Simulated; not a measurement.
# SO4Mn, Hartree-Fock: a self-consistent calculation at fixed positions

Program: an electronic-structure code (development build), plane waves with its own PAW datasets. The cell is a known structure type with other elements put in, at an estimated volume. It was generated, and needn't be a real material.

## Input

Lengths are in Å, energies in eV and positions fractional. Keys for the starting density, mixing and convergence are left out.

```yaml
crystal:
  lattice:
    - [0.0, 3.589027, 3.589027]
    - [3.589027, 0.0, 3.589027]
    - [3.589027, 3.589027, 0.0]
  atoms:
    - { symbol: S, position: [0.0, 0.0, 0.0] }
    - { symbol: O, position: [0.88, 0.88, 0.88] }
    - { symbol: O, position: [0.88, 0.88, 0.36] }
    - { symbol: O, position: [0.36, 0.88, 0.88] }
    - { symbol: O, position: [0.88, 0.36, 0.88] }
    - { symbol: Mn, position: [0.75, 0.75, 0.75], spin: 4.5 }
kpoints:
  mp_grid: { grid: [4, 4, 4], shift: [0, 0, 0] }
magnetization:
  spin_polarized: true
scf:
  occupations: { method: fermi_dirac }
hamiltonian:
  pseudopotentials: { kind: paw }
  xc: hf
basis:
  ecutwfc: 420
```

## Result

- Free energy: -6988.6443 eV per cell, -1164.7741 eV per atom (its zero depends on the PAW datasets)
- Energy extrapolated to zero smearing: -6988.6443 eV per cell
- Valence electrons: 45
- k-points at the start of the run: 8
- Spin: collinear
- Total spin moment of the cell: about 5.0 μB

Electrons near each atom are the smooth valence density's integral over a sphere (radii in Å: S 1.32, O 0.95, Mn 1.40). The spheres may overlap, only waves up to 11 Å⁻¹ are summed, and the values aren't ionic charges. The spin moments are the program's own, from other spheres that don't overlap.

| Atom | Electrons | Spin moment, μB |
|---|---|---|
| S 1 | 9.72 | 0.05 |
| O 2 | 6.27 | 0.04 |
| O 3 | 6.27 | 0.04 |
| O 4 | 6.27 | 0.04 |
| O 5 | 6.27 | 0.04 |
| Mn 6 | 18.46 | 3.55 |

Long-wave Fourier components of the smooth valence density, as the integral over the cell of the density times exp(-iG·r), in electrons:

| h k l | d, Å | Re | Im |
|---|---|---|---|
| 0 0 1 | 4.144 | 11.4 | 18.8 |
| 0 1 0 | 4.144 | 11.4 | 18.8 |
| 1 0 0 | 4.144 | 11.4 | 18.8 |
| 1 1 1 | 4.144 | 11.4 | -18.8 |
| 0 1 1 | 3.589 | -7.31 | 0.00 |
| 1 0 1 | 3.589 | -7.31 | 0.00 |
| 1 1 0 | 3.589 | -7.31 | 0.00 |
| 1 2 1 | 2.538 | 10.8 | 0.00 |
| 2 1 1 | 2.538 | 10.8 | 0.00 |
| 0 1 -1 | 2.538 | 10.8 | 0.00 |
| 1 0 -1 | 2.538 | 10.8 | 0.00 |
| 1 1 2 | 2.538 | 10.8 | 0.00 |
| 1 -1 0 | 2.538 | 10.8 | 0.00 |
| 0 1 2 | 2.164 | -3.74 | -3.24 |

This state isn't known to be the ground state.
